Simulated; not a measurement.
# O8Sb4Rb4, r2SCAN: a self-consistent calculation at fixed positions

Program: an electronic-structure code (development build), plane waves with its own PAW datasets. The cell is a known structure type with other elements put in, then strained and with its atoms displaced. It was generated, and needn't be a real material.

## Input

Lengths are in Å, energies in eV and positions fractional. Keys for the starting density, mixing and convergence are left out.

```yaml
crystal:
  lattice:
    - [7.532923, -0.013744, -0.006043]
    - [-0.014601, 8.027103, 0.031084]
    - [-0.004481, 0.021697, 5.627419]
  atoms:
    - { symbol: O, position: [0.262053, 0.043645, 0.246997] }
    - { symbol: O, position: [0.729233, 0.957145, 0.750729] }
    - { symbol: O, position: [0.26168, 0.454449, 0.752106] }
    - { symbol: O, position: [0.730984, 0.543361, 0.260136] }
    - { symbol: Sb, position: [0.14977, 0.862325, 0.267486] }
    - { symbol: Sb, position: [0.866117, 0.130307, 0.755958] }
    - { symbol: Sb, position: [0.147213, 0.646143, 0.742878] }
    - { symbol: Sb, position: [0.864579, 0.34653, 0.2464] }
    - { symbol: Rb, position: [0.355942, 0.395564, 0.24753] }
    - { symbol: Rb, position: [0.633573, 0.602431, 0.761485] }
    - { symbol: Rb, position: [0.36133, 0.097535, 0.735736] }
    - { symbol: Rb, position: [0.627146, 0.899003, 0.252043] }
    - { symbol: O, position: [0.252872, 0.752805, 0.995688] }
    - { symbol: O, position: [0.745082, 0.25354, 0.496352] }
    - { symbol: O, position: [0.738251, 0.252491, 0.016645] }
    - { symbol: O, position: [0.258197, 0.745224, 0.506512] }
kpoints:
  mp_grid: { grid: [3, 3, 3], shift: [0.0, 0.5, 0.5] }
magnetization:
  spin_polarized: false
scf:
  occupations: { method: fermi_dirac }
  lower_state_search: "off"
hamiltonian:
  pseudopotentials: { kind: paw }
  xc: r2scan
basis:
  ecutwfc: 500
```

## Result

- Free energy: -43657.7068 eV per cell, -2728.6067 eV per atom (its zero depends on the PAW datasets)
- Energy extrapolated to zero smearing: -43657.7068 eV per cell
- Valence electrons: 144
- k-points at the start of the run: 14
- Spin: not polarised

Electrons near each atom are the smooth valence density's integral over a sphere (radii in Å: O 0.95, Sb 1.40, Rb 1.40). The spheres may overlap, only waves up to 11 Å⁻¹ are summed, and the values aren't ionic charges.

| Atom | Electrons |
|---|---|
| O 1 | 5.91 |
| O 2 | 5.85 |
| O 3 | 5.81 |
| O 4 | 5.71 |
| Sb 5 | 14.50 |
| Sb 6 | 13.95 |
| Sb 7 | 14.59 |
| Sb 8 | 14.32 |
| Rb 9 | 7.47 |
| Rb 10 | 7.47 |
| Rb 11 | 7.47 |
| Rb 12 | 7.47 |
| O 13 | 5.90 |
| O 14 | 5.88 |
| O 15 | 5.90 |
| O 16 | 6.04 |

Long-wave Fourier components of the smooth valence density, as the integral over the cell of the density times exp(-iG·r), in electrons:

| h k l | d, Å | Re | Im |
|---|---|---|---|
| 0 1 0 | 8.027 | 1.91 | 0.01 |
| 1 0 0 | 7.533 | 10.3 | -2.16 |
| 0 0 1 | 5.627 | -1.42 | -0.36 |
| 1 -1 0 | 5.503 | -32.6 | 1.75 |
| 1 1 0 | 5.483 | 33.9 | -1.44 |
| 0 1 1 | 4.625 | -3.38 | -1.45 |
| 0 1 -1 | 4.591 | 2.15 | -1.55 |
| 1 0 -1 | 4.512 | -1.39 | 1.65 |
| 1 0 1 | 4.505 | 0.24 | 2.18 |
| 0 2 0 | 4.013 | -5.23 | 0.04 |
| 1 -1 -1 | 3.947 | 27.3 | 0.07 |
| 1 1 1 | 3.935 | -28.4 | -0.27 |
| 1 -1 1 | 3.922 | -25.4 | 3.22 |
| 1 1 -1 | 3.919 | 27.9 | -0.38 |

This state isn't known to be the ground state.
